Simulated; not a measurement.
# RuNb, r2SCAN: a self-consistent calculation at fixed positions

Program: an electronic-structure code (development build), plane waves with its own PAW datasets. The cell matches entry 1523398 of the Crystallography Open Database, at 1.036 times its volume per atom.

## Input

Lengths are in Å, energies in eV and positions fractional. Keys for the starting density, mixing and convergence are left out.

```yaml
crystal:
  lattice:
    - [3.221649, 0.0, 0.0]
    - [0.0, 3.221649, 0.0]
    - [0.0, 0.0, 3.221649]
  atoms:
    - { symbol: Ru, position: [0.5, 0.5, 0.5] }
    - { symbol: Nb, position: [0.0, 0.0, 0.0] }
kpoints:
  mp_grid: { grid: [6, 6, 6], shift: [0.0, 0.0, 0.0] }
magnetization:
  spin_polarized: false
scf:
  occupations: { method: methfessel_paxton, width: 0.0698 }
  lower_state_search: "off"
hamiltonian:
  pseudopotentials: { kind: paw }
  xc: r2scan
basis:
  ecutwfc: 500
```

## Result

- Free energy: -10454.6580 eV per cell, -5227.3290 eV per atom (its zero depends on the PAW datasets)
- Energy extrapolated to zero smearing: -10454.6582 eV per cell
- Valence electrons: 29
- k-points at the start of the run: 20
- Spin: not polarised

Electrons near each atom are the smooth valence density's integral over a sphere (radii in Å: Ru 1.40, Nb 1.40). The spheres may overlap, only waves up to 11 Å⁻¹ are summed, and the values aren't ionic charges.

| Atom | Electrons |
|---|---|
| Ru 1 | 15.21 |
| Nb 2 | 11.29 |

Long-wave Fourier components of the smooth valence density, as its integral over the cell times exp(-iG·r), in electrons:

| h k l | d, Å | Re | Im |
|---|---|---|---|
| 0 0 1 | 3.222 | -3.02 | 0.00 |
| 0 1 0 | 3.222 | -3.02 | 0.00 |
| 1 0 0 | 3.222 | -3.02 | 0.00 |
| 0 1 1 | 2.278 | 11.6 | 0.00 |
| 0 1 -1 | 2.278 | 11.6 | 0.00 |
| 1 0 1 | 2.278 | 11.6 | 0.00 |
| 1 0 -1 | 2.278 | 11.6 | 0.00 |
| 1 1 0 | 2.278 | 11.6 | 0.00 |
| 1 -1 0 | 2.278 | 11.6 | 0.00 |
| 1 1 1 | 1.860 | -1.83 | 0.00 |
| 1 1 -1 | 1.860 | -1.83 | 0.00 |
| 1 -1 1 | 1.860 | -1.83 | 0.00 |
| 1 -1 -1 | 1.860 | -1.83 | 0.00 |
| 0 0 2 | 1.611 | 5.93 | 0.00 |

This state isn't known to be the ground state.
